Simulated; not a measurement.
# TiF3, a composed functional: a self-consistent calculation at fixed positions

Program: an electronic-structure code (development build), plane waves with its own PAW datasets. The cell is a known structure type with other elements put in, at an estimated volume. It was generated, and needn't be a real material.

## Input

Lengths are in Å, energies in eV and positions fractional. Keys for the starting density, mixing and convergence are left out.

```yaml
crystal:
  lattice:
    - [3.809407, 0.0, 0.0]
    - [0.0, 3.809407, 0.0]
    - [0.0, 0.0, 3.809407]
  atoms:
    - { symbol: Ti, position: [0.0, 0.0, 0.0], spin: 1.0 }
    - { symbol: F, position: [0.5, 0.0, 0.0] }
    - { symbol: F, position: [0.0, 0.5, 0.0] }
    - { symbol: F, position: [0.0, 0.0, 0.5] }
kpoints:
  mp_grid: { grid: [5, 5, 5], shift: [0, 0, 0] }
magnetization:
  spin_polarized: true
scf:
  occupations: { method: fermi_dirac }
hamiltonian:
  pseudopotentials: { kind: paw }
  xc:
    exchange: pbe
    correlation: pbe
    exx: { coeff: 0.255, omega: 0.239 }
basis:
  ecutwfc: 420
```

## Result

- Free energy: -4929.0812 eV per cell, -1232.2703 eV per atom (its zero depends on the PAW datasets)
- Energy extrapolated to zero smearing: -4929.0812 eV per cell
- Valence electrons: 33
- k-points at the start of the run: 10
- Spin: collinear
- Total spin moment of the cell: about 1.0 μB

Electrons near each atom are the smooth valence density's integral over a sphere (radii in Å: Ti 1.40, F 0.96). The spheres may overlap, only waves up to 11 Å⁻¹ are summed, and the values aren't ionic charges. The spin moments are the program's own, from other spheres that don't overlap.

| Atom | Electrons | Spin moment, μB |
|---|---|---|
| Ti 1 | 12.07 | 0.70 |
| F 2 | 6.85 | 0.03 |
| F 3 | 6.84 | 0.01 |
| F 4 | 6.84 | 0.01 |

Long-wave Fourier components of the smooth valence density, as its integral over the cell times exp(-iG·r), in electrons:

| h k l | d, Å | Re | Im |
|---|---|---|---|
| 0 0 1 | 3.809 | 14.4 | 0.00 |
| 0 1 0 | 3.809 | 14.4 | 0.00 |
| 1 0 0 | 3.809 | 14.3 | 0.00 |
| 0 1 1 | 2.694 | 1.30 | 0.00 |
| 0 1 -1 | 2.694 | 1.55 | 0.00 |
| 1 0 1 | 2.694 | 1.38 | 0.00 |
| 1 0 -1 | 2.694 | 1.38 | 0.00 |
| 1 1 0 | 2.694 | 1.38 | 0.00 |
| 1 -1 0 | 2.694 | 1.38 | 0.00 |
| 1 1 1 | 2.199 | -7.90 | 0.00 |
| 1 1 -1 | 2.199 | -7.77 | 0.00 |
| 1 -1 1 | 2.199 | -7.77 | 0.00 |
| 1 -1 -1 | 2.199 | -7.90 | 0.00 |
| 0 0 2 | 1.905 | 16.1 | 0.00 |

This state isn't known to be the ground state.
